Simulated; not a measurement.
# Na5As4, PBE: a self-consistent calculation at fixed positions

Program: an electronic-structure code (development build), plane waves with its own PAW datasets. The cell is a crystal's, with a point defect. It was generated, and needn't be a real material.

## Input

Lengths are in Å, energies in eV and positions fractional. Keys for the starting density, mixing and convergence are left out.

```yaml
crystal:
  lattice:
    - [6.328076, 0.029046, 0.121442]
    - [0.029046, 6.514928, -0.156595]
    - [0.121442, -0.156595, 6.615893]
  atoms:
    - { symbol: Na, position: [0.989941, 0.504407, 0.494906] }
    - { symbol: Na, position: [0.496881, 0.00471, 0.49953] }
    - { symbol: Na, position: [0.985811, 0.005565, 0.499481] }
    - { symbol: Na, position: [0.498817, 0.992833, 0.993162] }
    - { symbol: Na, position: [0.503596, 0.508204, 0.008969] }
    - { symbol: As, position: [0.244163, 0.242764, 0.260215] }
    - { symbol: As, position: [0.240675, 0.754411, 0.756979] }
    - { symbol: As, position: [0.755033, 0.769759, 0.248644] }
    - { symbol: As, position: [0.754087, 0.2344, 0.75295] }
kpoints:
  mp_grid: { grid: [3, 3, 3], shift: [0.0, 0.0, 0.0] }
magnetization:
  spin_polarized: false
scf:
  occupations: { method: fermi_dirac }
  lower_state_search: "off"
hamiltonian:
  pseudopotentials: { kind: paw }
  xc: pbe
basis:
  ecutwfc: 420
```

## Result

- Free energy: -26852.5834 eV per cell, -2983.6204 eV per atom (its zero depends on the PAW datasets)
- Energy extrapolated to zero smearing: -26852.3531 eV per cell
- Valence electrons: 105
- k-points at the start of the run: 14
- Spin: not polarised

Electrons near each atom are the smooth valence density's integral over a sphere (radii in Å: Na 1.40, As 1.40). The spheres may overlap, only waves up to 11 Å⁻¹ are summed, and the values aren't ionic charges.

| Atom | Electrons |
|---|---|
| Na 1 | 8.37 |
| Na 2 | 8.43 |
| Na 3 | 8.50 |
| Na 4 | 8.43 |
| Na 5 | 8.33 |
| As 6 | 13.77 |
| As 7 | 13.73 |
| As 8 | 13.79 |
| As 9 | 13.79 |

Long-wave Fourier components of the smooth valence density, as the integral over the cell of the density times exp(-iG·r), in electrons:

| h k l | d, Å | Re | Im |
|---|---|---|---|
| 0 0 1 | 6.607 | -8.12 | -0.42 |
| 0 1 0 | 6.509 | 12.2 | 0.44 |
| 1 0 0 | 6.324 | -6.09 | 1.25 |
| 0 1 -1 | 4.752 | -7.64 | 1.85 |
| 1 0 1 | 4.657 | -22.9 | -0.25 |
| 1 1 0 | 4.560 | -7.53 | 1.46 |
| 0 1 1 | 4.529 | -7.68 | 2.63 |
| 1 -1 0 | 4.513 | -7.55 | 1.90 |
| 1 0 -1 | 4.485 | -22.8 | -0.37 |
| 1 -1 1 | 3.836 | 6.35 | -45.8 |
| 1 1 -1 | 3.764 | 8.85 | -46.0 |
| 1 1 1 | 3.742 | 8.11 | 43.8 |
| 1 -1 -1 | 3.626 | 5.25 | 45.7 |
| 0 0 2 | 3.303 | -7.94 | 2.85 |

This state isn't known to be the ground state.
